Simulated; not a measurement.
# Cd4Ti4O12, PBE: a self-consistent calculation at fixed positions

Program: an electronic-structure code (development build), plane waves with its own PAW datasets. The cell is a slab in vacuum. It was generated, and needn't be a real material.

## Input

Lengths are in Å, energies in eV and positions fractional. Keys for the starting density, mixing and convergence are left out.

```yaml
crystal:
  lattice:
    - [7.722929, 0.0, 0.0]
    - [0.895237, -5.724628, 0.0]
    - [0.0, 0.0, 21.63597096]
  atoms:
    - { symbol: Cd, position: [0.776009, 0.261456, 0.48559883] }
    - { symbol: Cd, position: [0.285988, 0.788828, 0.60064858] }
    - { symbol: Cd, position: [0.112957, 0.875194, 0.4783948] }
    - { symbol: Cd, position: [0.600858, 0.418561, 0.59733505] }
    - { symbol: Ti, position: [0.60176, 0.876152, 0.47971914] }
    - { symbol: Ti, position: [0.091629, 0.403245, 0.60713573] }
    - { symbol: Ti, position: [0.274576, 0.258643, 0.48234808] }
    - { symbol: Ti, position: [0.787944, 0.757264, 0.60092301] }
    - { symbol: O, position: [0.670797, 0.09597, 0.40863433] }
    - { symbol: O, position: [0.188175, 0.616728, 0.52944359] }
    - { symbol: O, position: [0.326336, 0.434131, 0.39372703] }
    - { symbol: O, position: [0.854883, 0.962922, 0.51825759] }
    - { symbol: O, position: [0.05563, 0.746361, 0.39286427] }
    - { symbol: O, position: [0.54171, 0.249744, 0.52002795] }
    - { symbol: O, position: [0.686705, 0.550071, 0.42720133] }
    - { symbol: O, position: [0.173972, 0.061883, 0.5474121] }
    - { symbol: O, position: [0.028069, 0.226018, 0.45488441] }
    - { symbol: O, position: [0.555855, 0.684811, 0.55912424] }
    - { symbol: O, position: [0.311058, 0.934322, 0.44815033] }
    - { symbol: O, position: [0.847583, 0.407367, 0.56466971] }
kpoints:
  mp_grid: { grid: [3, 3, 1], shift: [0.5, 0.0, 0.0] }
magnetization:
  spin_polarized: false
scf:
  occupations: { method: fermi_dirac }
  lower_state_search: "off"
hamiltonian:
  pseudopotentials: { kind: paw }
  xc: pbe
efield:
  axis: 3
  dipole_correction: true
  amplitude: -0.143
basis:
  ecutwfc: 420
```

## Result

- Free energy: -49799.4743 eV per cell, -2489.9737 eV per atom (its zero depends on the PAW datasets)
- Energy extrapolated to zero smearing: -49799.1044 eV per cell
- Valence electrons: 200
- k-points at the start of the run: 5
- Spin: not polarised

Electrons near each atom are the smooth valence density's integral over a sphere (radii in Å: Cd 1.40, Ti 1.40, O 0.95). The spheres may overlap, only waves up to 11 Å⁻¹ are summed, and the values aren't ionic charges.

| Atom | Electrons |
|---|---|
| Cd 1 | 19.74 |
| Cd 2 | 19.01 |
| Cd 3 | 20.22 |
| Cd 4 | 19.76 |
| Ti 5 | 10.76 |
| Ti 6 | 10.61 |
| Ti 7 | 11.09 |
| Ti 8 | 10.75 |
| O 9 | 5.36 |
| O 10 | 5.72 |
| O 11 | 5.17 |
| O 12 | 5.68 |
| O 13 | 5.20 |
| O 14 | 5.71 |
| O 15 | 5.35 |
| O 16 | 5.74 |
| O 17 | 5.60 |
| O 18 | 5.86 |
| O 19 | 5.75 |
| O 20 | 5.70 |

Long-wave Fourier components of the smooth valence density, as its integral over the cell times exp(-iG·r), in electrons:

| h k l | d, Å | Re | Im |
|---|---|---|---|
| 0 0 1 | 21.636 | -179 | 21.9 |
| 0 0 2 | 10.818 | 126 | -32.5 |
| 1 0 0 | 7.630 | 1.22 | -1.28 |
| 0 0 3 | 7.212 | -61.5 | 26.7 |
| 1 0 1 | 7.196 | -2.66 | -4.50 |
| 1 0 -1 | 7.196 | -1.63 | 4.92 |
| 1 0 2 | 6.235 | 5.77 | 10.4 |
| 1 0 -2 | 6.235 | 3.65 | -5.87 |
| 0 1 0 | 5.725 | -1.80 | 2.76 |
| 0 1 1 | 5.534 | -10.4 | -13.5 |
| 0 1 -1 | 5.534 | 4.89 | 13.8 |
| 0 0 4 | 5.409 | 8.84 | -7.64 |
| 1 0 3 | 5.241 | -9.88 | -13.8 |
| 1 0 -3 | 5.241 | -6.60 | 4.97 |

This state isn't known to be the ground state.
